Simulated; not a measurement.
# GeB2N6Mg, PBE: a self-consistent calculation at fixed positions

Program: an electronic-structure code (development build), plane waves with its own PAW datasets. The cell is a known structure type with other elements put in, at an estimated volume. It was generated, and needn't be a real material.

## Input

Lengths are in Å, energies in eV and positions fractional. Keys for the starting density, mixing and convergence are left out.

```yaml
crystal:
  lattice:
    - [2.301979, 3.987144, 0.0]
    - [-2.301979, 3.987144, 0.0]
    - [-2.301979, 1.329045, 4.867725]
  atoms:
    - { symbol: Ge, position: [0.5, 0.0, 0.5] }
    - { symbol: B, position: [0.27, 0.46, 0.81] }
    - { symbol: B, position: [0.73, 0.54, 0.19] }
    - { symbol: "N", position: [0.524, 0.243, 0.735] }
    - { symbol: "N", position: [0.233, 0.789, 0.735] }
    - { symbol: "N", position: [0.978, 0.498, 0.735] }
    - { symbol: "N", position: [0.476, 0.757, 0.265] }
    - { symbol: "N", position: [0.767, 0.211, 0.265] }
    - { symbol: "N", position: [0.022, 0.502, 0.265] }
    - { symbol: Mg, position: [0.0, 0.0, 0.0] }
kpoints:
  mp_grid: { grid: [5, 5, 4], shift: [0.0, 0.0, 0.5] }
magnetization:
  spin_polarized: false
scf:
  occupations: { method: cold, width: 0.0465 }
  lower_state_search: "off"
hamiltonian:
  pseudopotentials: { kind: paw }
  xc: pbe
basis:
  ecutwfc: 420
```

## Result

- Free energy: -8825.1467 eV per cell, -882.5147 eV per atom (its zero depends on the PAW datasets)
- Energy extrapolated to zero smearing: -8825.1472 eV per cell
- Valence electrons: 60
- k-points at the start of the run: 50
- Spin: not polarised

Electrons near each atom are the smooth valence density's integral over a sphere (radii in Å: Ge 1.40, B 1.15, N 1.02, Mg 1.40). The spheres may overlap, only waves up to 11 Å⁻¹ are summed, and the values aren't ionic charges.

| Atom | Electrons |
|---|---|
| Ge 1 | 13.31 |
| B 2 | 5.85 |
| B 3 | 5.85 |
| N 4 | 5.03 |
| N 5 | 5.03 |
| N 6 | 5.03 |
| N 7 | 5.03 |
| N 8 | 5.03 |
| N 9 | 5.03 |
| Mg 10 | 9.80 |

Long-wave Fourier components of the smooth valence density, as its integral over the cell times exp(-iG·r), in electrons:

| h k l | d, Å | Re | Im |
|---|---|---|---|
| 0 0 1 | 4.868 | -4.16 | 0.00 |
| 0 1 1 | 3.846 | -2.36 | 0.00 |
| 1 1 0 | 3.846 | -2.36 | 0.00 |
| 1 0 0 | 3.846 | -2.35 | 0.00 |
| 0 1 0 | 3.499 | 9.43 | 0.00 |
| 1 1 1 | 3.499 | 9.43 | 0.00 |
| 1 0 -1 | 3.499 | 9.43 | 0.00 |
| 0 1 2 | 2.693 | 22.1 | 0.00 |
| 1 0 1 | 2.693 | 22.1 | 0.00 |
| 1 1 -1 | 2.693 | 22.1 | 0.00 |
| 0 0 2 | 2.434 | -2.94 | 0.00 |
| 0 1 -1 | 2.356 | -2.85 | 0.00 |
| 1 0 -2 | 2.356 | -2.85 | 0.00 |
| 1 1 2 | 2.356 | -2.85 | 0.00 |

This state isn't known to be the ground state.
